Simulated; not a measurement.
# Co2Cl4, PBEsol +U: a self-consistent calculation at fixed positions

Program: an electronic-structure code (development build), plane waves with its own PAW datasets. The cell is a known structure type with other elements put in, at an estimated volume. It was generated, and needn't be a real material.

## Input

Lengths are in Å, energies in eV and positions fractional. Keys for the starting density, mixing and convergence are left out.

```yaml
crystal:
  lattice:
    - [5.85455868, 0.0, 0.0]
    - [0.0, 5.85455868, 0.0]
    - [0.0, 0.0, 3.84850396]
  atoms:
    - { symbol: Co, position: [0.0, 0.0, 0.0], spin: 3.0 }
    - { symbol: Co, position: [0.5, 0.5, 0.5], spin: -3.0 }
    - { symbol: Cl, position: [0.304, 0.304, 0.0] }
    - { symbol: Cl, position: [0.696, 0.696, 0.0] }
    - { symbol: Cl, position: [0.804, 0.196, 0.5] }
    - { symbol: Cl, position: [0.196, 0.804, 0.5] }
kpoints:
  mp_grid: { grid: [3, 3, 5], shift: [0.0, 0.0, 0.5] }
magnetization:
  spin_polarized: true
scf:
  occupations: { method: fermi_dirac }
hamiltonian:
  pseudopotentials: { kind: paw }
  xc: pbesol
  hubbard:
    projectors: all-electron-ortho-atomic
    sites: [{ species: Co, l: d, u_eff: 1.6 }]
basis:
  ecutwfc: 420
```

## Result

- Free energy: -14430.8065 eV per cell, -2405.1344 eV per atom (its zero depends on the PAW datasets)
- Energy extrapolated to zero smearing: -14430.8060 eV per cell
- Valence electrons: 62
- k-points at the start of the run: 12
- Spin: collinear
- Total spin moment of the cell: about 0.0 μB

Electrons near each atom are the smooth valence density's integral over a sphere (radii in Å: Co 1.39, Cl 1.28). The spheres may overlap, only waves up to 11 Å⁻¹ are summed, and the values aren't ionic charges. The spin moments are the program's own, from other spheres that don't overlap.

| Atom | Electrons | Spin moment, μB |
|---|---|---|
| Co 1 | 15.93 | 2.55 |
| Co 2 | 15.93 | -2.55 |
| Cl 3 | 6.19 | -0.03 |
| Cl 4 | 6.19 | -0.03 |
| Cl 5 | 6.19 | 0.03 |
| Cl 6 | 6.19 | 0.03 |

Long-wave Fourier components of the smooth valence density, as its integral over the cell times exp(-iG·r), in electrons:

| h k l | d, Å | Re | Im |
|---|---|---|---|
| 1 1 0 | 4.140 | 30.2 | 0.00 |
| 1 -1 0 | 4.140 | 30.2 | 0.00 |
| 0 1 1 | 3.216 | 20.5 | 0.00 |
| 0 1 -1 | 3.216 | 20.5 | 0.00 |
| 1 0 1 | 3.216 | 20.5 | 0.00 |
| 1 0 -1 | 3.216 | 20.5 | 0.00 |
| 0 2 0 | 2.927 | 14.2 | 0.00 |
| 2 0 0 | 2.927 | 14.2 | 0.00 |
| 1 1 1 | 2.819 | -11.2 | 0.00 |
| 1 1 -1 | 2.819 | -11.2 | 0.00 |
| 1 -1 1 | 2.819 | 11.2 | 0.00 |
| 1 -1 -1 | 2.819 | 11.2 | 0.00 |
| 1 2 0 | 2.618 | 6.61 | 0.00 |
| 1 -2 0 | 2.618 | -6.61 | 0.00 |

This state isn't known to be the ground state.
